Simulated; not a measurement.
# Mo, r2SCAN: a self-consistent calculation at fixed positions

Program: an electronic-structure code (development build), plane waves with its own PAW datasets. The system is an isolated atom, molecule or cluster in a periodic box.

## Input

Lengths are in Å, energies in eV and positions fractional. Keys for the starting density, mixing and convergence are left out.

```yaml
crystal:
  lattice:
    - [9.01776, 0.0, 0.0]
    - [0.0, 9.01776, 0.0]
    - [0.0, 0.0, 9.01776]
  atoms:
    - { symbol: Mo, position: [0.5, 0.5, 0.5], spin: 2.18 }
kpoints:
  mp_grid: { grid: [1, 1, 1], shift: [0.0, 0.0, 0.0] }
magnetization:
  spin_polarized: true
scf:
  occupations: { method: gaussian, width: 0.1801 }
  lower_state_search: "off"
hamiltonian:
  pseudopotentials: { kind: paw }
  xc: r2scan
basis:
  ecutwfc: 500
```

## Result

- Free energy: -4961.9829 eV per cell, -4961.9829 eV per atom (its zero depends on the PAW datasets)
- Valence electrons: 14
- Spin: collinear
- Total spin moment of the cell: about 6.0 μB

Electrons near each atom are the smooth valence density's integral over a sphere (radii in Å: Mo 1.40). The spheres may overlap, only waves up to 11 Å⁻¹ are summed, and the values aren't ionic charges. The spin moments are the program's own, from other spheres that don't overlap.

| Atom | Electrons | Spin moment, μB |
|---|---|---|
| Mo 1 | 12.25 | 5.99 |

Long-wave Fourier components of the smooth valence density, as its integral over the cell times exp(-iG·r), in electrons:

| h k l | d, Å | Re | Im |
|---|---|---|---|
| 0 0 1 | 9.018 | -12.9 | 0.00 |
| 0 1 0 | 9.018 | -12.9 | 0.00 |
| 1 0 0 | 9.018 | -12.9 | 0.00 |
| 0 1 1 | 6.377 | 12.0 | 0.00 |
| 0 1 -1 | 6.377 | 12.0 | 0.00 |
| 1 0 1 | 6.377 | 12.0 | 0.00 |
| 1 0 -1 | 6.377 | 12.0 | 0.00 |
| 1 1 0 | 6.377 | 12.0 | 0.00 |
| 1 -1 0 | 6.377 | 12.0 | 0.00 |
| 1 1 1 | 5.206 | -11.2 | 0.00 |
| 1 1 -1 | 5.206 | -11.2 | 0.00 |
| 1 -1 1 | 5.206 | -11.2 | 0.00 |
| 1 -1 -1 | 5.206 | -11.2 | 0.00 |
| 0 0 2 | 4.509 | 10.5 | 0.00 |

This state isn't known to be the ground state.
